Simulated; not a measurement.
# Bi4Ce2Au2, r2SCAN +U: a self-consistent calculation at fixed positions

Program: an electronic-structure code (development build), plane waves with its own PAW datasets. The cell is strained, with displaced atoms. It was generated, and needn't be a real material.

## Input

Lengths are in Å, energies in eV and positions fractional. Keys for the starting density, mixing and convergence are left out.

```yaml
crystal:
  lattice:
    - [4.755262, 0.0298, 0.078178]
    - [0.0298, 4.549224, -0.034221]
    - [0.167865, -0.07348, 9.829166]
  atoms:
    - { symbol: Bi, position: [0.230596, 0.276064, 0.829744] }
    - { symbol: Bi, position: [0.754549, 0.787355, 0.157213] }
    - { symbol: Ce, position: [0.714655, 0.795392, 0.751899] }
    - { symbol: Ce, position: [0.253433, 0.263729, 0.247377] }
    - { symbol: Bi, position: [0.730623, 0.228593, 0.494611] }
    - { symbol: Bi, position: [0.277023, 0.732366, 0.513966] }
    - { symbol: Au, position: [0.719048, 0.203489, 0.987949] }
    - { symbol: Au, position: [0.271012, 0.747836, 0.015729] }
kpoints:
  mp_grid: { grid: [4, 4, 2], shift: [0.5, 0.0, 0.5] }
magnetization:
  spin_polarized: false
scf:
  occupations: { method: fermi_dirac }
hamiltonian:
  pseudopotentials: { kind: paw }
  xc: r2scan
  hubbard:
    projectors: all-electron-ortho-atomic
    sites: [{ species: Ce, l: f, u_eff: 2.32 }]
basis:
  ecutwfc: 500
```

## Result

- Free energy: -89152.3864 eV per cell, -11144.0483 eV per atom (its zero depends on the PAW datasets)
- Energy extrapolated to zero smearing: -89152.2512 eV per cell
- Valence electrons: 122
- k-points at the start of the run: 16
- Spin: not polarised

Electrons near each atom are the smooth valence density's integral over a sphere (radii in Å: Bi 1.40, Ce 1.40, Au 1.40). The spheres may overlap, only waves up to 11 Å⁻¹ are summed, and the values aren't ionic charges.

| Atom | Electrons |
|---|---|
| Bi 1 | 12.98 |
| Bi 2 | 13.08 |
| Ce 3 | 9.31 |
| Ce 4 | 9.27 |
| Bi 5 | 12.93 |
| Bi 6 | 12.93 |
| Au 7 | 18.06 |
| Au 8 | 18.01 |

Eigenvalues of the Hubbard occupation matrices (for one spin):

- Ce 3 4f: 0.01 0.01 0.01 0.01 0.03 0.04 0.43
- Ce 4 4f: 0.01 0.01 0.01 0.01 0.03 0.03 0.47

Long-wave Fourier components of the smooth valence density, as its integral over the cell times exp(-iG·r), in electrons:

| h k l | d, Å | Re | Im |
|---|---|---|---|
| 0 0 1 | 9.824 | 22.8 | 0.94 |
| 0 0 2 | 4.912 | 27.0 | -2.90 |
| 1 0 0 | 4.753 | -8.56 | -0.19 |
| 0 1 0 | 4.549 | 6.71 | 0.26 |
| 1 0 1 | 4.336 | 1.88 | -0.20 |
| 1 0 -1 | 4.223 | -3.81 | 1.17 |
| 0 1 -1 | 4.152 | -0.99 | 1.95 |
| 0 1 1 | 4.104 | 9.56 | 0.43 |
| 1 0 2 | 3.475 | 2.86 | 2.40 |
| 0 1 -2 | 3.363 | -18.9 | 4.07 |
| 1 0 -2 | 3.360 | -14.7 | 0.70 |
| 0 1 2 | 3.312 | 23.8 | -0.34 |
| 1 1 0 | 3.308 | 13.5 | 9.72 |
| 0 0 3 | 3.275 | -10.1 | -1.62 |

This state isn't known to be the ground state.
